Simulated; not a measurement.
# Br4Zn8N4, a composed functional: a self-consistent calculation at fixed positions

Program: an electronic-structure code (development build), plane waves with its own PAW datasets. The cell is a known structure type with other elements put in, at an estimated volume, with no exact symmetry. It was generated, and needn't be a real material.

## Input

Lengths are in Å, energies in eV and positions fractional. Keys for the starting density, mixing and convergence are left out.

```yaml
crystal:
  lattice:
    - [6.21204391, 0.15934743, 0.15853224]
    - [0.19591976, 7.68173738, 0.14719275]
    - [0.15527047, 0.11725325, 5.93564277]
  atoms:
    - { symbol: Br, position: [0.417823, 0.378983, 0.376261] }
    - { symbol: Br, position: [0.57373, 0.620624, 0.875707] }
    - { symbol: Br, position: [0.077523, 0.878291, 0.873154] }
    - { symbol: Br, position: [0.919763, 0.115852, 0.374222] }
    - { symbol: Zn, position: [0.63384, 0.684545, 0.349849] }
    - { symbol: Zn, position: [0.374567, 0.31787, 0.845427] }
    - { symbol: Zn, position: [0.868607, 0.18174, 0.838947] }
    - { symbol: Zn, position: [0.135421, 0.822514, 0.348943] }
    - { symbol: Zn, position: [0.482338, 0.96818, 0.655755] }
    - { symbol: Zn, position: [0.523152, 0.033458, 0.155623] }
    - { symbol: Zn, position: [0.017473, 0.468846, 0.154426] }
    - { symbol: Zn, position: [0.977316, 0.532985, 0.660467] }
    - { symbol: "N", position: [0.429023, 0.875937, 0.373956] }
    - { symbol: "N", position: [0.566422, 0.12006, 0.870905] }
    - { symbol: "N", position: [0.06813, 0.375845, 0.875768] }
    - { symbol: "N", position: [0.928953, 0.623488, 0.371892] }
kpoints:
  mp_grid: { grid: [3, 3, 3], shift: [0.0, 0.0, 0.5] }
magnetization:
  spin_polarized: false
scf:
  occupations: { method: fermi_dirac }
  lower_state_search: "off"
hamiltonian:
  pseudopotentials: { kind: paw }
  xc: { exchange: { pbe: 0.78, rpbe: 0.22 }, correlation: pbe }
basis:
  ecutwfc: 420
```

## Result

- Free energy: -39242.7009 eV per cell, -2452.6688 eV per atom (its zero depends on the PAW datasets)
- Energy extrapolated to zero smearing: -39242.7009 eV per cell
- Valence electrons: 144
- k-points at the start of the run: 14
- Spin: not polarised

Electrons near each atom are the smooth valence density's integral over a sphere (radii in Å: Br 1.40, Zn 1.40, N 1.02). The spheres may overlap, only waves up to 11 Å⁻¹ are summed, and the values aren't ionic charges.

| Atom | Electrons |
|---|---|
| Br 1 | 6.10 |
| Br 2 | 6.09 |
| Br 3 | 6.11 |
| Br 4 | 6.11 |
| Zn 5 | 11.68 |
| Zn 6 | 11.65 |
| Zn 7 | 11.44 |
| Zn 8 | 11.50 |
| Zn 9 | 11.69 |
| Zn 10 | 11.95 |
| Zn 11 | 11.90 |
| Zn 12 | 11.91 |
| N 13 | 5.03 |
| N 14 | 5.04 |
| N 15 | 5.02 |
| N 16 | 5.01 |

Long-wave Fourier components of the smooth valence density, as its integral over the cell times exp(-iG·r), in electrons:

| h k l | d, Å | Re | Im |
|---|---|---|---|
| 0 1 0 | 7.670 | 0.62 | 0.18 |
| 1 0 0 | 6.200 | -0.41 | 0.69 |
| 0 0 1 | 5.927 | -0.48 | 0.79 |
| 1 1 0 | 4.943 | -26.6 | 0.15 |
| 0 1 1 | 4.776 | 21.9 | -24.7 |
| 1 -1 0 | 4.709 | -26.6 | -0.38 |
| 0 1 -1 | 4.608 | -23.4 | -23.9 |
| 1 0 1 | 4.396 | -0.25 | -0.17 |
| 1 0 -1 | 4.181 | 0.45 | 0.00 |
| 1 1 1 | 3.921 | -5.69 | 9.25 |
| 0 2 0 | 3.835 | 11.5 | 0.18 |
| 1 -1 1 | 3.715 | -5.58 | 7.85 |
| 1 1 -1 | 3.682 | 4.89 | 8.49 |
| 1 -1 -1 | 3.659 | 4.45 | 8.42 |

This state isn't known to be the ground state.
